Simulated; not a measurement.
# La3Mg3Tl3, a composed functional: a self-consistent calculation at fixed positions

Program: an electronic-structure code (development build), plane waves with its own PAW datasets. The cell is disordered. It was generated, and needn't be a real material.

## Input

Lengths are in Å, energies in eV and positions fractional. Keys for the starting density, mixing and convergence are left out.

```yaml
crystal:
  lattice:
    - [5.386734, -1.388706, -0.154311]
    - [0.451119, 7.269435, 1.083087]
    - [-0.260794, 0.103032, 6.776922]
  atoms:
    - { symbol: La, position: [0.891979, 0.210332, 0.510057] }
    - { symbol: La, position: [0.141179, 0.852581, 0.057593] }
    - { symbol: La, position: [0.570532, 0.755666, 0.729709] }
    - { symbol: Mg, position: [0.710564, 0.086496, 0.064307] }
    - { symbol: Mg, position: [0.372224, 0.224141, 0.26461] }
    - { symbol: Mg, position: [0.56572, 0.611653, 0.21008] }
    - { symbol: Tl, position: [0.392334, 0.305981, 0.834096] }
    - { symbol: Tl, position: [0.021572, 0.658919, 0.512374] }
    - { symbol: Tl, position: [0.965642, 0.44856, 0.906528] }
kpoints:
  mp_grid: { grid: [4, 3, 3], shift: [0.0, 0.5, 0.5] }
magnetization:
  spin_polarized: false
scf:
  occupations: { method: fermi_dirac }
  lower_state_search: "off"
hamiltonian:
  pseudopotentials: { kind: paw }
  xc: { exchange: r2scan, correlation: pbe }
basis:
  ecutwfc: 500
```

## Result

- Free energy: -58941.0013 eV per cell, -6549.0001 eV per atom (its zero depends on the PAW datasets)
- Energy extrapolated to zero smearing: -58940.9019 eV per cell
- Valence electrons: 102
- k-points at the start of the run: 19
- Spin: not polarised

Electrons near each atom are the smooth valence density's integral over a sphere (radii in Å: La 1.40, Mg 1.40, Tl 1.40). The spheres may overlap, only waves up to 11 Å⁻¹ are summed, and the values aren't ionic charges.

| Atom | Electrons |
|---|---|
| La 1 | 8.18 |
| La 2 | 8.23 |
| La 3 | 8.22 |
| Mg 4 | 8.99 |
| Mg 5 | 8.96 |
| Mg 6 | 8.83 |
| Tl 7 | 11.39 |
| Tl 8 | 11.41 |
| Tl 9 | 11.42 |

Long-wave Fourier components of the smooth valence density, as its integral over the cell times exp(-iG·r), in electrons:

| h k l | d, Å | Re | Im |
|---|---|---|---|
| 0 1 0 | 7.146 | -10.8 | -5.25 |
| 0 0 1 | 6.691 | 12.0 | 1.44 |
| 1 0 0 | 5.458 | 0.24 | 2.09 |
| 0 1 1 | 5.295 | 2.93 | -14.5 |
| 1 -1 0 | 4.780 | -2.51 | -4.09 |
| 0 1 -1 | 4.556 | 2.97 | 1.04 |
| 1 0 -1 | 4.313 | -8.78 | -6.55 |
| 1 -1 -1 | 4.163 | 5.27 | 5.97 |
| 1 0 1 | 4.150 | -8.91 | 6.51 |
| 1 1 0 | 3.999 | -7.13 | 8.53 |
| 1 -1 1 | 3.663 | -5.86 | -4.88 |
| 0 2 0 | 3.573 | -16.4 | -11.1 |
| 1 1 1 | 3.519 | 0.97 | -6.55 |
| 0 2 1 | 3.368 | -3.99 | 10.1 |

This state isn't known to be the ground state.
